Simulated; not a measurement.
# ThPb3, PBE: a self-consistent calculation at fixed positions

Program: an electronic-structure code (development build), plane waves with its own PAW datasets. The cell is strained, with displaced atoms. It was generated, and needn't be a real material.

## Input

Lengths are in Å, energies in eV and positions fractional. Keys for the starting density, mixing and convergence are left out.

```yaml
crystal:
  lattice:
    - [4.906293, 0.079881, -0.035261]
    - [0.079881, 4.939093, -0.002751]
    - [-0.035261, -0.002751, 4.882936]
  atoms:
    - { symbol: Th, position: [0.991191, 0.019134, 0.883144] }
    - { symbol: Pb, position: [0.938769, 0.460272, 0.491877] }
    - { symbol: Pb, position: [0.504184, 0.045117, 0.511865] }
    - { symbol: Pb, position: [0.51767, 0.496929, 0.083367] }
kpoints:
  mp_grid: { grid: [4, 4, 4], shift: [0.5, 0.5, 0.5] }
magnetization:
  spin_polarized: false
scf:
  occupations: { method: fermi_dirac }
  lower_state_search: "off"
hamiltonian:
  pseudopotentials: { kind: paw }
  xc: pbe
basis:
  ecutwfc: 420
```

## Result

- Free energy: -48952.0141 eV per cell, -12238.0035 eV per atom (its zero depends on the PAW datasets)
- Energy extrapolated to zero smearing: -48951.9666 eV per cell
- Valence electrons: 54
- k-points at the start of the run: 32
- Spin: not polarised

Electrons near each atom are the smooth valence density's integral over a sphere (radii in Å: Th 1.40, Pb 1.40). The spheres may overlap, only waves up to 11 Å⁻¹ are summed, and the values aren't ionic charges.

| Atom | Electrons |
|---|---|
| Th 1 | 8.59 |
| Pb 2 | 12.22 |
| Pb 3 | 12.20 |
| Pb 4 | 12.11 |

Long-wave Fourier components of the smooth valence density, as its integral over the cell times exp(-iG·r), in electrons:

| h k l | d, Å | Re | Im |
|---|---|---|---|
| 0 1 0 | 4.937 | -3.40 | -6.83 |
| 1 0 0 | 4.904 | -4.00 | 5.95 |
| 0 0 1 | 4.883 | -6.67 | -0.03 |
| 1 1 0 | 3.537 | -1.61 | -3.66 |
| 1 0 -1 | 3.485 | -3.66 | -9.00 |
| 0 1 -1 | 3.473 | -4.28 | -4.73 |
| 0 1 1 | 3.470 | -3.38 | 12.6 |
| 1 0 1 | 3.435 | -2.88 | 4.07 |
| 1 -1 0 | 3.424 | -3.55 | -3.49 |
| 1 1 -1 | 2.879 | 21.8 | 2.76 |
| 1 1 1 | 2.850 | 20.4 | -0.13 |
| 1 -1 -1 | 2.816 | 22.8 | 3.76 |
| 1 -1 1 | 2.791 | 20.8 | 0.88 |
| 0 2 0 | 2.469 | 18.3 | -0.76 |

This state isn't known to be the ground state.
